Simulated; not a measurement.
# Tl4Pb2Co4, r2SCAN: a self-consistent calculation at fixed positions

Program: an electronic-structure code (development build), plane waves with its own PAW datasets. The cell is a known structure type with other elements put in, at an estimated volume. It was generated, and needn't be a real material.

## Input

Lengths are in Å, energies in eV and positions fractional. Keys for the starting density, mixing and convergence are left out.

```yaml
crystal:
  lattice:
    - [7.822832, 0.0, 0.0]
    - [0.0, 7.822832, 0.0]
    - [0.0, 0.0, 3.674993]
  atoms:
    - { symbol: Tl, position: [0.1727, 0.6727, 0.5] }
    - { symbol: Tl, position: [0.3273, 0.1727, 0.5] }
    - { symbol: Tl, position: [0.8273, 0.3273, 0.5] }
    - { symbol: Tl, position: [0.6727, 0.8273, 0.5] }
    - { symbol: Pb, position: [0.0, 0.0, 0.0] }
    - { symbol: Pb, position: [0.5, 0.5, 0.0] }
    - { symbol: Co, position: [0.3749, 0.8749, 0.0] }
    - { symbol: Co, position: [0.1251, 0.3749, 0.0] }
    - { symbol: Co, position: [0.6251, 0.1251, 0.0] }
    - { symbol: Co, position: [0.8749, 0.6251, 0.0] }
kpoints:
  mp_grid: { grid: [3, 3, 5], shift: [0.0, 0.0, 0.5] }
magnetization:
  spin_polarized: false
scf:
  occupations: { method: fermi_dirac, width: 0.0197 }
  lower_state_search: "off"
hamiltonian:
  pseudopotentials: { kind: paw }
  xc: r2scan
basis:
  ecutwfc: 500
```

## Result

- Free energy: -90193.5456 eV per cell, -9019.3546 eV per atom (its zero depends on the PAW datasets)
- Energy extrapolated to zero smearing: -90193.5340 eV per cell
- Valence electrons: 148
- k-points at the start of the run: 9
- Spin: not polarised

Electrons near each atom are the smooth valence density's integral over a sphere (radii in Å: Tl 1.40, Pb 1.40, Co 1.39). The spheres may overlap, only waves up to 11 Å⁻¹ are summed, and the values aren't ionic charges.

| Atom | Electrons |
|---|---|
| Tl 1 | 11.27 |
| Tl 2 | 11.27 |
| Tl 3 | 11.27 |
| Tl 4 | 11.27 |
| Pb 5 | 11.97 |
| Pb 6 | 11.97 |
| Co 7 | 16.19 |
| Co 8 | 16.19 |
| Co 9 | 16.19 |
| Co 10 | 16.19 |

Long-wave Fourier components of the smooth valence density, as its integral over the cell times exp(-iG·r), in electrons:

| h k l | d, Å | Re | Im |
|---|---|---|---|
| 1 1 0 | 5.532 | -17.5 | 0.00 |
| 1 -1 0 | 5.532 | -17.5 | 0.00 |
| 0 2 0 | 3.911 | -1.09 | 0.00 |
| 2 0 0 | 3.911 | -1.09 | 0.00 |
| 0 0 1 | 3.675 | 39.8 | 0.00 |
| 1 2 0 | 3.498 | 14.9 | 0.00 |
| 1 -2 0 | 3.498 | -14.9 | 0.00 |
| 2 1 0 | 3.498 | -14.9 | 0.00 |
| 2 -1 0 | 3.498 | 14.9 | 0.00 |
| 1 1 1 | 3.061 | -3.98 | 0.00 |
| 1 1 -1 | 3.061 | -3.98 | 0.00 |
| 1 -1 1 | 3.061 | -3.98 | 0.00 |
| 1 -1 -1 | 3.061 | -3.98 | 0.00 |
| 2 2 0 | 2.766 | 21.7 | 0.00 |

This state isn't known to be the ground state.
